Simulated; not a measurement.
# ScSiPd3, a composed functional: a self-consistent calculation at fixed positions

Program: an electronic-structure code (development build), plane waves with its own PAW datasets. The cell is a known structure type with other elements put in, at an estimated volume. It was generated, and needn't be a real material.

## Input

Lengths are in Å, energies in eV and positions fractional. Keys for the starting density, mixing and convergence are left out.

```yaml
crystal:
  lattice:
    - [4.13513, 0.0, 0.0]
    - [0.0, 4.13513, 0.0]
    - [0.0, 0.0, 4.13513]
  atoms:
    - { symbol: Sc, position: [0.0, 0.0, 0.0] }
    - { symbol: Si, position: [0.5, 0.5, 0.5] }
    - { symbol: Pd, position: [0.0, 0.5, 0.5] }
    - { symbol: Pd, position: [0.5, 0.0, 0.5] }
    - { symbol: Pd, position: [0.5, 0.5, 0.0] }
kpoints:
  mp_grid: { grid: [3, 3, 3], shift: [0, 0, 0] }
magnetization:
  spin_polarized: false
scf:
  occupations: { method: cold, width: 0.2172 }
hamiltonian:
  pseudopotentials: { kind: paw }
  xc: { exchange: pbe, correlation: pbe, exx: { coeff: 0.365 } }
basis:
  ecutwfc: 420
```

## Result

The hybrid ran on the mesh above. Its free energy and density were then corrected to a 4×4×4 mesh, by adding the change that a PBE run showed between the two meshes.

- Free energy: -23700.5864 eV per cell, -4740.1173 eV per atom (its zero depends on the PAW datasets)
- Valence electrons: 69
- k-points at the start of the run: 4
- Spin: not polarised

Electrons near each atom are the smooth valence density's integral over a sphere (radii in Å: Sc 1.40, Si 1.40, Pd 1.40). The spheres may overlap, only waves up to 11 Å⁻¹ are summed, and the values aren't ionic charges.

| Atom | Electrons |
|---|---|
| Sc 1 | 9.31 |
| Si 2 | 6.63 |
| Pd 3 | 18.03 |
| Pd 4 | 18.03 |
| Pd 5 | 18.03 |

Long-wave Fourier components of the smooth valence density, as its integral over the cell times exp(-iG·r), in electrons:

| h k l | d, Å | Re | Im |
|---|---|---|---|
| 0 0 1 | 4.135 | -8.52 | 0.00 |
| 0 1 0 | 4.135 | -8.52 | 0.00 |
| 1 0 0 | 4.135 | -8.52 | 0.00 |
| 0 1 1 | 2.924 | -4.44 | 0.00 |
| 0 1 -1 | 2.924 | -4.44 | 0.00 |
| 1 0 1 | 2.924 | -4.44 | 0.00 |
| 1 0 -1 | 2.924 | -4.44 | 0.00 |
| 1 1 0 | 2.924 | -4.44 | 0.00 |
| 1 -1 0 | 2.924 | -4.44 | 0.00 |
| 1 1 1 | 2.387 | 32.6 | 0.00 |
| 1 1 -1 | 2.387 | 32.6 | 0.00 |
| 1 -1 1 | 2.387 | 32.6 | 0.00 |
| 1 -1 -1 | 2.387 | 32.6 | 0.00 |
| 0 0 2 | 2.068 | 27.6 | 0.00 |

This state isn't known to be the ground state.
